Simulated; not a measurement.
# Sc2Cd6, PBE: a self-consistent calculation at fixed positions

Program: an electronic-structure code (development build), plane waves with its own PAW datasets. The cell is strained, with displaced atoms. It was generated, and needn't be a real material.

## Input

Lengths are in Å, energies in eV and positions fractional. Keys for the starting density, mixing and convergence are left out.

```yaml
crystal:
  lattice:
    - [3.1228, 5.507167, 0.108214]
    - [-3.162075, 5.529843, 0.037919]
    - [0.053893, 0.064684, 4.781808]
  atoms:
    - { symbol: Sc, position: [0.338182, 0.344264, 0.180611] }
    - { symbol: Sc, position: [0.632577, 0.661298, 0.758442] }
    - { symbol: Cd, position: [0.811048, 0.864617, 0.257029] }
    - { symbol: Cd, position: [0.162552, 0.635412, 0.712004] }
    - { symbol: Cd, position: [0.351133, 0.796179, 0.246196] }
    - { symbol: Cd, position: [0.168683, 0.167506, 0.741398] }
    - { symbol: Cd, position: [0.85648, 0.292609, 0.341794] }
    - { symbol: Cd, position: [0.674098, 0.175532, 0.742191] }
kpoints:
  mp_grid: { grid: [4, 4, 4], shift: [0.0, 0.5, 0.5] }
magnetization:
  spin_polarized: false
scf:
  occupations: { method: fermi_dirac }
  lower_state_search: "off"
hamiltonian:
  pseudopotentials: { kind: paw }
  xc: pbe
basis:
  ecutwfc: 420
```

## Result

- Free energy: -53798.6065 eV per cell, -6724.8258 eV per atom (its zero depends on the PAW datasets)
- Energy extrapolated to zero smearing: -53798.5234 eV per cell
- Valence electrons: 142
- k-points at the start of the run: 32
- Spin: not polarised

Electrons near each atom are the smooth valence density's integral over a sphere (radii in Å: Sc 1.40, Cd 1.40). The spheres may overlap, only waves up to 11 Å⁻¹ are summed, and the values aren't ionic charges.

| Atom | Electrons |
|---|---|
| Sc 1 | 9.55 |
| Sc 2 | 9.51 |
| Cd 3 | 18.82 |
| Cd 4 | 18.87 |
| Cd 5 | 18.87 |
| Cd 6 | 18.87 |
| Cd 7 | 18.96 |
| Cd 8 | 18.97 |

Long-wave Fourier components of the smooth valence density, as its integral over the cell times exp(-iG·r), in electrons:

| h k l | d, Å | Re | Im |
|---|---|---|---|
| 1 1 0 | 5.517 | 13.3 | 2.99 |
| 0 1 0 | 5.478 | 7.12 | -4.43 |
| 1 0 0 | 5.442 | 5.84 | 0.21 |
| 0 0 1 | 4.780 | -11.1 | 3.03 |
| 1 1 1 | 3.662 | -15.9 | 1.32 |
| 1 0 1 | 3.651 | 3.63 | -4.50 |
| 0 1 -1 | 3.613 | -15.9 | 10.7 |
| 0 1 1 | 3.590 | 18.9 | -2.24 |
| 1 1 -1 | 3.565 | 2.26 | 8.43 |
| 1 0 -1 | 3.534 | -22.1 | -8.66 |
| 1 2 0 | 3.185 | -13.7 | -3.48 |
| 2 1 0 | 3.164 | -15.8 | 6.21 |
| 1 -1 0 | 3.142 | -13.5 | 18.3 |
| 2 2 0 | 2.758 | -43.9 | -5.37 |

This state isn't known to be the ground state.
